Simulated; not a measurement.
# Cr5Sr2O9, PBE +U: a self-consistent calculation at fixed positions

Program: an electronic-structure code (development build), plane waves with its own PAW datasets. The cell is a known structure type with other elements put in, at an estimated volume. It was generated, and needn't be a real material.

## Input

Lengths are in Å, energies in eV and positions fractional. Keys for the starting density, mixing and convergence are left out.

```yaml
crystal:
  lattice:
    - [4.01889761, 0.0, 0.0]
    - [0.0, 4.01889761, 0.0]
    - [0.0, 0.0, 11.68915169]
  atoms:
    - { symbol: Cr, position: [0.0, 0.5, 0.5], spin: 3.0 }
    - { symbol: Cr, position: [0.5, 0.0, 0.5], spin: 3.0 }
    - { symbol: Cr, position: [0.5, 0.5, 0.3346], spin: 3.0 }
    - { symbol: Cr, position: [0.5, 0.5, 0.6654], spin: -3.0 }
    - { symbol: Cr, position: [0.5, 0.5, 0.0], spin: -3.0 }
    - { symbol: Sr, position: [0.0, 0.0, 0.169], spin: 0.0 }
    - { symbol: Sr, position: [0.0, 0.0, 0.831], spin: 0.0 }
    - { symbol: O, position: [0.0, 0.0, 0.5], spin: 0.0 }
    - { symbol: O, position: [0.0, 0.5, 0.3218], spin: 0.0 }
    - { symbol: O, position: [0.5, 0.0, 0.3218], spin: 0.0 }
    - { symbol: O, position: [0.0, 0.5, 0.6782], spin: 0.0 }
    - { symbol: O, position: [0.5, 0.0, 0.6782], spin: 0.0 }
    - { symbol: O, position: [0.5, 0.5, 0.1591], spin: 0.0 }
    - { symbol: O, position: [0.5, 0.5, 0.8409], spin: 0.0 }
    - { symbol: O, position: [0.0, 0.5, 0.0], spin: 0.0 }
    - { symbol: O, position: [0.5, 0.0, 0.0], spin: 0.0 }
kpoints:
  mp_grid: { grid: [5, 5, 2], shift: [0.5, 0.5, 0.5] }
magnetization:
  spin_polarized: true
scf:
  occupations: { method: fermi_dirac, width: 0.0102 }
hamiltonian:
  pseudopotentials: { kind: paw }
  xc: pbe
  hubbard: { projectors: atomic, sites: [{ species: Cr, l: d, u_eff: 4.14 }] }
basis:
  ecutwfc: 420
```

## Result

- Free energy: -29076.2954 eV per cell, -1817.2685 eV per atom (its zero depends on the PAW datasets)
- Energy extrapolated to zero smearing: -29076.2941 eV per cell
- Valence electrons: 144
- k-points at the start of the run: 25 (the crystal's symmetry wasn't imposed)
- Spin: collinear
- Total spin moment of the cell: about -0.6 μB

Electrons near each atom are the smooth valence density's integral over a sphere (radii in Å: Cr 1.40, Sr 1.40, O 0.95). The spheres may overlap, only waves up to 11 Å⁻¹ are summed, and the values aren't ionic charges. The spin moments are the program's own, from other spheres that don't overlap.

| Atom | Electrons | Spin moment, μB |
|---|---|---|
| Cr 1 | 13.64 | 2.77 |
| Cr 2 | 13.64 | 2.77 |
| Cr 3 | 13.72 | -2.47 |
| Cr 4 | 13.72 | -2.47 |
| Cr 5 | 14.24 | -1.76 |
| Sr 6 | 8.02 | 0.00 |
| Sr 7 | 8.02 | 0.00 |
| O 8 | 5.73 | -0.18 |
| O 9 | 5.69 | 0.02 |
| O 10 | 5.69 | 0.02 |
| O 11 | 5.69 | 0.02 |
| O 12 | 5.69 | 0.02 |
| O 13 | 5.65 | 0.19 |
| O 14 | 5.65 | 0.19 |
| O 15 | 5.63 | 0.15 |
| O 16 | 5.63 | 0.15 |

Long-wave Fourier components of the smooth valence density, as its integral over the cell times exp(-iG·r), in electrons:

| h k l | d, Å | Re | Im |
|---|---|---|---|
| 0 0 1 | 11.689 | -16.1 | 0.00 |
| 0 0 2 | 5.845 | 14.9 | 0.00 |
| 0 1 0 | 4.019 | -25.1 | 0.00 |
| 1 0 0 | 4.019 | -25.1 | 0.00 |
| 0 0 3 | 3.896 | 13.5 | 0.00 |
| 0 1 1 | 3.800 | -4.46 | 0.00 |
| 0 1 -1 | 3.800 | -4.46 | 0.00 |
| 1 0 1 | 3.800 | -4.46 | 0.00 |
| 1 0 -1 | 3.800 | -4.46 | 0.00 |
| 0 1 2 | 3.312 | 2.89 | 0.00 |
| 0 1 -2 | 3.312 | 2.89 | 0.00 |
| 1 0 2 | 3.312 | 2.89 | 0.00 |
| 1 0 -2 | 3.312 | 2.89 | 0.00 |
| 0 0 4 | 2.922 | 17.0 | 0.00 |

This state isn't known to be the ground state.
